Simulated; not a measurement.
# Ga4Cl8H4, a composed functional: a self-consistent calculation at fixed positions

Program: an electronic-structure code (development build), plane waves with its own PAW datasets. The cell matches entry 4318449 of the Crystallography Open Database, at 0.981 times its volume per atom.

## Input

Lengths are in Å, energies in eV and positions fractional. Keys for the starting density, mixing and convergence are left out.

```yaml
crystal:
  lattice:
    - [6.16326, 0.0, 0.0]
    - [3.08163, -5.928294, 0.0]
    - [0.603537, 0.0, -9.817124]
  atoms:
    - { symbol: Ga, position: [0.32971, 0.73732, 0.42199] }
    - { symbol: Ga, position: [0.93297, 0.73732, 0.07801] }
    - { symbol: Ga, position: [0.67029, 0.26268, 0.57801] }
    - { symbol: Ga, position: [0.06703, 0.26268, 0.92199] }
    - { symbol: Cl, position: [0.96452, 0.77844, 0.41871] }
    - { symbol: Cl, position: [0.25704, 0.77844, 0.08129] }
    - { symbol: Cl, position: [0.03548, 0.22156, 0.58129] }
    - { symbol: Cl, position: [0.74296, 0.22156, 0.91871] }
    - { symbol: Cl, position: [0.43754, 0.63738, 0.643] }
    - { symbol: Cl, position: [0.92508, 0.63738, 0.857] }
    - { symbol: Cl, position: [0.56246, 0.36262, 0.357] }
    - { symbol: Cl, position: [0.07492, 0.36262, 0.143] }
    - { symbol: H, position: [0.418, 0.88, 0.367] }
    - { symbol: H, position: [0.702, 0.88, 0.133] }
    - { symbol: H, position: [0.582, 0.12, 0.633] }
    - { symbol: H, position: [0.298, 0.12, 0.867] }
kpoints:
  mp_grid: { grid: [4, 3, 2], shift: [0.5, 0.5, 0.0] }
magnetization:
  spin_polarized: false
scf:
  occupations: { method: fermi_dirac }
  lower_state_search: "off"
hamiltonian:
  pseudopotentials: { kind: paw }
  xc:
    exchange: { pbe: { weight: 1.0, kappa: 1.128, mu: 0.1288 } }
    correlation: lyp
basis:
  ecutwfc: 420
```

## Result

- Free energy: -23529.0156 eV per cell, -1470.5635 eV per atom (its zero depends on the PAW datasets)
- Energy extrapolated to zero smearing: -23529.0156 eV per cell
- Valence electrons: 112
- k-points at the start of the run: 12
- Spin: not polarised

Electrons near each atom are the smooth valence density's integral over a sphere (radii in Å: Ga 1.40, Cl 1.28, H 0.66). The spheres may overlap, only waves up to 11 Å⁻¹ are summed, and the values aren't ionic charges.

| Atom | Electrons |
|---|---|
| Ga 1 | 12.55 |
| Ga 2 | 12.55 |
| Ga 3 | 12.55 |
| Ga 4 | 12.55 |
| Cl 5 | 6.25 |
| Cl 6 | 6.25 |
| Cl 7 | 6.25 |
| Cl 8 | 6.25 |
| Cl 9 | 6.25 |
| Cl 10 | 6.25 |
| Cl 11 | 6.25 |
| Cl 12 | 6.25 |
| H 13 | 0.76 |
| H 14 | 0.76 |
| H 15 | 0.76 |
| H 16 | 0.76 |

Long-wave Fourier components of the smooth valence density, as its integral over the cell times exp(-iG·r), in electrons:

| h k l | d, Å | Re | Im |
|---|---|---|---|
| 0 1 0 | 5.928 | -12.0 | 0.00 |
| 1 0 0 | 5.460 | 17.9 | 0.00 |
| 1 1 0 | 5.460 | 17.9 | 0.00 |
| 0 1 1 | 5.075 | 20.0 | 0.00 |
| 0 1 -1 | 5.075 | -20.0 | 0.00 |
| 0 0 2 | 4.909 | 30.5 | 0.00 |
| 1 0 1 | 4.886 | 21.0 | 0.00 |
| 1 1 1 | 4.886 | -21.0 | 0.00 |
| 1 0 -1 | 4.665 | 38.2 | 0.00 |
| 1 1 -1 | 4.665 | -38.2 | 0.00 |
| 0 1 2 | 3.781 | 2.20 | 0.00 |
| 0 1 -2 | 3.781 | 2.20 | 0.00 |
| 1 0 2 | 3.753 | 16.5 | 0.00 |
| 1 1 2 | 3.753 | 16.5 | 0.00 |

This state isn't known to be the ground state.
